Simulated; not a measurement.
# O7Ca2Ta2La, a composed functional: a self-consistent calculation at fixed positions

Program: an electronic-structure code (development build), plane waves with its own PAW datasets. The cell is a known structure type with other elements put in, at an estimated volume. It was generated, and needn't be a real material.

## Input

Lengths are in Å, energies in eV and positions fractional. Keys for the starting density, mixing and convergence are left out.

```yaml
crystal:
  lattice:
    - [0.0, 4.235399, 0.0]
    - [4.235399, 0.0, 0.0]
    - [2.1177, 2.1177, -10.299304]
  atoms:
    - { symbol: O, position: [0.288, 0.288, 0.424] }
    - { symbol: O, position: [0.712, 0.712, 0.576] }
    - { symbol: O, position: [0.5, 0.5, 0.0] }
    - { symbol: Ca, position: [0.75, 0.25, 0.5] }
    - { symbol: Ca, position: [0.25, 0.75, 0.5] }
    - { symbol: O, position: [0.598, 0.098, 0.804] }
    - { symbol: O, position: [0.098, 0.598, 0.804] }
    - { symbol: O, position: [0.402, 0.902, 0.196] }
    - { symbol: O, position: [0.902, 0.402, 0.196] }
    - { symbol: Ta, position: [0.3872, 0.3872, 0.2256] }
    - { symbol: Ta, position: [0.6128, 0.6128, 0.7744] }
    - { symbol: La, position: [0.0, 0.0, 0.0] }
kpoints:
  mp_grid: { grid: [4, 4, 2], shift: [0.5, 0.5, 0.0] }
magnetization:
  spin_polarized: false
scf:
  occupations: { method: fermi_dirac }
  lower_state_search: "off"
hamiltonian:
  pseudopotentials: { kind: paw }
  xc: { exchange: pbe, correlation: pbe }
basis:
  ecutwfc: 420
```

## Result

- Free energy: -33732.2967 eV per cell, -2811.0247 eV per atom (its zero depends on the PAW datasets)
- Energy extrapolated to zero smearing: -33732.1215 eV per cell
- Valence electrons: 99
- k-points at the start of the run: 12
- Spin: not polarised

Electrons near each atom are the smooth valence density's integral over a sphere (radii in Å: O 0.95, Ca 1.40, Ta 1.40, La 1.40). The spheres may overlap, only waves up to 11 Å⁻¹ are summed, and the values aren't ionic charges.

| Atom | Electrons |
|---|---|
| O 1 | 5.78 |
| O 2 | 5.78 |
| O 3 | 5.57 |
| Ca 4 | 8.83 |
| Ca 5 | 8.83 |
| O 6 | 5.63 |
| O 7 | 5.63 |
| O 8 | 5.63 |
| O 9 | 5.63 |
| Ta 10 | 11.20 |
| Ta 11 | 11.20 |
| La 12 | 7.99 |

Long-wave Fourier components of the smooth valence density, as its integral over the cell times exp(-iG·r), in electrons:

| h k l | d, Å | Re | Im |
|---|---|---|---|
| 0 0 1 | 10.299 | -1.77 | 0.00 |
| 0 0 2 | 5.150 | -1.09 | 0.00 |
| 0 1 1 | 4.149 | -14.8 | 0.00 |
| 1 0 1 | 4.149 | -14.8 | 0.00 |
| 0 1 0 | 4.149 | -14.8 | 0.00 |
| 1 0 0 | 4.149 | -14.8 | 0.00 |
| 0 1 -1 | 3.605 | 14.9 | 0.00 |
| 1 0 -1 | 3.605 | 14.9 | 0.00 |
| 0 1 2 | 3.605 | 14.9 | 0.00 |
| 1 0 2 | 3.605 | 14.9 | 0.00 |
| 0 0 3 | 3.433 | -27.4 | 0.00 |
| 1 1 1 | 2.995 | 1.11 | 0.00 |
| 1 -1 0 | 2.995 | 1.11 | 0.00 |
| 0 1 3 | 2.953 | 2.59 | 0.00 |

This state isn't known to be the ground state.
